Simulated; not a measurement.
# In2N3Lu3Ni2, a composed functional: a self-consistent calculation at fixed positions

Program: an electronic-structure code (development build), plane waves with its own PAW datasets. The cell is a known structure type with other elements put in, then strained and with its atoms displaced. It was generated, and needn't be a real material.

## Input

Lengths are in Å, energies in eV and positions fractional. Keys for the starting density, mixing and convergence are left out.

```yaml
crystal:
  lattice:
    - [0.00437, 3.611367, 0.071729]
    - [3.778195, 0.00437, -0.072888]
    - [2.097662, 1.60477, -10.832996]
  atoms:
    - { symbol: In, position: [0.209199, 0.20597, 0.602915] }
    - { symbol: In, position: [0.806157, 0.816236, 0.395499] }
    - { symbol: "N", position: [0.116037, 0.122977, 0.769467] }
    - { symbol: "N", position: [0.879823, 0.885765, 0.227779] }
    - { symbol: Lu, position: [0.36893, 0.371484, 0.254263] }
    - { symbol: Lu, position: [0.640559, 0.620608, 0.746386] }
    - { symbol: "N", position: [0.497562, 0.489763, 0.001096] }
    - { symbol: Lu, position: [0.993645, 0.00436, 0.001123] }
    - { symbol: Ni, position: [0.253968, 0.758444, 0.499738] }
    - { symbol: Ni, position: [0.744838, 0.239519, 0.502525] }
kpoints:
  mp_grid: { grid: [5, 5, 2], shift: [0.5, 0.0, 0.0] }
magnetization:
  spin_polarized: false
scf:
  occupations: { method: fermi_dirac, width: 0.0264 }
  lower_state_search: "off"
hamiltonian:
  pseudopotentials: { kind: paw }
  xc: { exchange: { b88: 0.62, pbe: 0.38 }, correlation: pbe }
basis:
  ecutwfc: 420
```

## Result

- Free energy: -68321.2152 eV per cell, -6832.1215 eV per atom (its zero depends on the PAW datasets)
- Energy extrapolated to zero smearing: -68321.2085 eV per cell
- Valence electrons: 152
- k-points at the start of the run: 26
- Spin: not polarised

Electrons near each atom are the smooth valence density's integral over a sphere (radii in Å: In 1.40, N 1.02, Lu 1.40, Ni 1.38). The spheres may overlap, only waves up to 11 Å⁻¹ are summed, and the values aren't ionic charges.

| Atom | Electrons |
|---|---|
| In 1 | 13.24 |
| In 2 | 13.14 |
| N 3 | 4.95 |
| N 4 | 4.94 |
| Lu 5 | 22.84 |
| Lu 6 | 22.83 |
| N 7 | 4.60 |
| Lu 8 | 22.72 |
| Ni 9 | 19.03 |
| Ni 10 | 19.03 |

Long-wave Fourier components of the smooth valence density, as its integral over the cell times exp(-iG·r), in electrons:

| h k l | d, Å | Re | Im |
|---|---|---|---|
| 0 0 1 | 10.820 | -25.8 | -0.04 |
| 0 0 2 | 5.410 | 12.8 | -0.75 |
| 0 1 1 | 3.744 | -1.26 | -1.97 |
| 0 1 0 | 3.696 | 1.66 | -2.04 |
| 0 0 3 | 3.607 | -0.48 | 0.15 |
| 1 0 0 | 3.583 | 0.24 | 1.25 |
| 1 0 1 | 3.538 | -0.37 | 1.34 |
| 0 1 2 | 3.400 | 25.3 | 0.47 |
| 0 1 -1 | 3.294 | 20.5 | 1.23 |
| 1 0 -1 | 3.279 | 25.6 | 0.69 |
| 1 0 2 | 3.179 | 21.2 | 0.02 |
| 0 1 3 | 2.901 | 42.8 | -1.35 |
| 1 0 -2 | 2.826 | 40.8 | -0.57 |
| 0 1 -2 | 2.793 | 45.5 | -0.66 |

This state isn't known to be the ground state.
